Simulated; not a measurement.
# Dy2Ag4In2, PBE +U: a self-consistent calculation at fixed positions

Program: an electronic-structure code (development build), plane waves with its own PAW datasets. The cell matches entry 1509790 of the Crystallography Open Database, at 1.020 times its volume per atom.

## Input

Lengths are in Å, energies in eV and positions fractional. Keys for the starting density, mixing and convergence are left out.

```yaml
crystal:
  lattice:
    - [0.0, 3.47847311, 3.47847311]
    - [6.95694621, 0.0, 6.95694621]
    - [3.47847311, 3.47847311, 0.0]
  atoms:
    - { symbol: Dy, position: [0.0, 0.0, 0.0], spin: 5.0 }
    - { symbol: Dy, position: [0.0, 0.5, 0.0], spin: -5.0 }
    - { symbol: Ag, position: [0.25, 0.125, 0.25], spin: 0.0 }
    - { symbol: Ag, position: [0.25, 0.625, 0.25], spin: 0.0 }
    - { symbol: Ag, position: [0.75, 0.375, 0.75], spin: 0.0 }
    - { symbol: Ag, position: [0.75, 0.875, 0.75], spin: 0.0 }
    - { symbol: In, position: [0.5, 0.25, 0.5], spin: 0.0 }
    - { symbol: In, position: [0.5, 0.75, 0.5], spin: 0.0 }
kpoints:
  mp_grid: { grid: [5, 3, 5], shift: [0.5, 0.0, 0.5] }
magnetization:
  spin_polarized: true
scf:
  occupations: { method: fermi_dirac }
hamiltonian:
  pseudopotentials: { kind: paw }
  xc: pbe
  hubbard:
    projectors: all-electron-ortho-atomic
    sites: [{ species: Dy, l: f, u_eff: 4.71 }]
basis:
  ecutwfc: 420
```

## Result

- Free energy: -62770.3022 eV per cell, -7846.2878 eV per atom (its zero depends on the PAW datasets)
- Energy extrapolated to zero smearing: -62770.2507 eV per cell
- Valence electrons: 142
- k-points at the start of the run: 38 (the crystal's symmetry wasn't imposed)
- Spin: collinear
- Total spin moment of the cell: about 0.0 μB

Electrons near each atom are the smooth valence density's integral over a sphere (radii in Å: Dy 1.40, Ag 1.40, In 1.40). The spheres may overlap, only waves up to 11 Å⁻¹ are summed, and the values aren't ionic charges. The spin moments are the program's own, from other spheres that don't overlap.

| Atom | Electrons | Spin moment, μB |
|---|---|---|
| Dy 1 | 17.74 | 5.05 |
| Dy 2 | 17.74 | -5.05 |
| Ag 3 | 18.13 | 0.00 |
| Ag 4 | 18.13 | 0.00 |
| Ag 5 | 18.13 | 0.00 |
| Ag 6 | 18.13 | 0.00 |
| In 7 | 11.48 | 0.00 |
| In 8 | 11.48 | 0.00 |

Long-wave Fourier components of the smooth valence density, as its integral over the cell times exp(-iG·r), in electrons:

| h k l | d, Å | Re | Im |
|---|---|---|---|
| 0 0 1 | 4.017 | 11.0 | 0.00 |
| 1 0 0 | 4.017 | 11.0 | 0.00 |
| 1 2 1 | 4.017 | 11.0 | 0.00 |
| 0 2 0 | 4.017 | 11.0 | 0.00 |
| 1 0 1 | 3.478 | -11.1 | 0.00 |
| 1 2 0 | 3.478 | -11.1 | 0.00 |
| 0 2 1 | 3.478 | -11.1 | 0.00 |
| 1 0 -1 | 2.460 | 76.0 | 0.00 |
| 1 2 2 | 2.460 | 76.0 | 0.00 |
| 2 2 1 | 2.460 | 75.9 | 0.00 |
| 0 2 -1 | 2.460 | 76.0 | 0.00 |
| 1 -2 0 | 2.460 | 75.9 | 0.00 |
| 1 4 1 | 2.460 | 75.9 | 0.00 |
| 2 2 2 | 2.098 | 7.93 | 0.00 |

This state isn't known to be the ground state. An open f shell has many self-consistent states, and a run often ends in a higher one.
